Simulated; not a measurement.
# SbF6Na, a composed functional: a self-consistent calculation at fixed positions

Program: an electronic-structure code (development build), plane waves with its own PAW datasets. The cell is strained, with displaced atoms. It was generated, and needn't be a real material.

## Input

Lengths are in Å, energies in eV and positions fractional. Keys for the starting density, mixing and convergence are left out.

```yaml
crystal:
  lattice:
    - [0.0177, 4.018168, 4.03612]
    - [4.07031, 0.03626, 4.01756]
    - [4.073551, 4.002849, 0.03302]
  atoms:
    - { symbol: Sb, position: [0.019602, 0.983408, 0.006536] }
    - { symbol: F, position: [0.764774, 0.221861, 0.217836] }
    - { symbol: F, position: [0.195407, 0.757211, 0.262686] }
    - { symbol: F, position: [0.199955, 0.778356, 0.809212] }
    - { symbol: F, position: [0.780471, 0.225965, 0.784849] }
    - { symbol: F, position: [0.20713, 0.206524, 0.80872] }
    - { symbol: F, position: [0.800277, 0.808062, 0.19276] }
    - { symbol: Na, position: [0.503294, 0.492422, 0.502038] }
kpoints:
  mp_grid: { grid: [4, 4, 4], shift: [0.0, 0.5, 0.0] }
magnetization:
  spin_polarized: false
scf:
  occupations: { method: fermi_dirac }
  lower_state_search: "off"
hamiltonian:
  pseudopotentials: { kind: paw }
  xc: { exchange: { rpbe: 0.81, b88: 0.19 }, correlation: lda }
basis:
  ecutwfc: 420
```

## Result

- Free energy: -12968.4942 eV per cell, -1621.0618 eV per atom (its zero depends on the PAW datasets)
- Energy extrapolated to zero smearing: -12968.4942 eV per cell
- Valence electrons: 66
- k-points at the start of the run: 32
- Spin: not polarised

Electrons near each atom are the smooth valence density's integral over a sphere (radii in Å: Sb 1.40, F 0.96, Na 1.40). The spheres may overlap, only waves up to 11 Å⁻¹ are summed, and the values aren't ionic charges.

| Atom | Electrons |
|---|---|
| Sb 1 | 17.72 |
| F 2 | 6.85 |
| F 3 | 6.91 |
| F 4 | 7.00 |
| F 5 | 6.86 |
| F 6 | 6.98 |
| F 7 | 7.08 |
| Na 8 | 8.34 |

Long-wave Fourier components of the smooth valence density, as its integral over the cell times exp(-iG·r), in electrons:

| h k l | d, Å | Re | Im |
|---|---|---|---|
| 1 1 1 | 4.677 | 13.1 | -0.97 |
| 1 0 0 | 4.650 | 13.1 | -0.61 |
| 0 0 1 | 4.626 | 12.6 | -0.85 |
| 0 1 0 | 4.621 | 11.0 | 0.57 |
| 0 1 1 | 4.063 | 31.4 | 0.03 |
| 1 1 0 | 4.010 | 32.1 | 3.65 |
| 1 0 1 | 3.992 | 30.5 | -1.09 |
| 1 2 1 | 2.859 | 6.78 | 1.98 |
| 1 1 2 | 2.855 | 6.22 | 0.62 |
| 1 0 -1 | 2.849 | 7.34 | -0.08 |
| 2 1 1 | 2.848 | 6.81 | 0.26 |
| 1 -1 0 | 2.840 | 5.41 | -3.45 |
| 0 1 -1 | 2.811 | 6.66 | 0.72 |
| 1 2 2 | 2.452 | -1.14 | -0.35 |

This state isn't known to be the ground state.
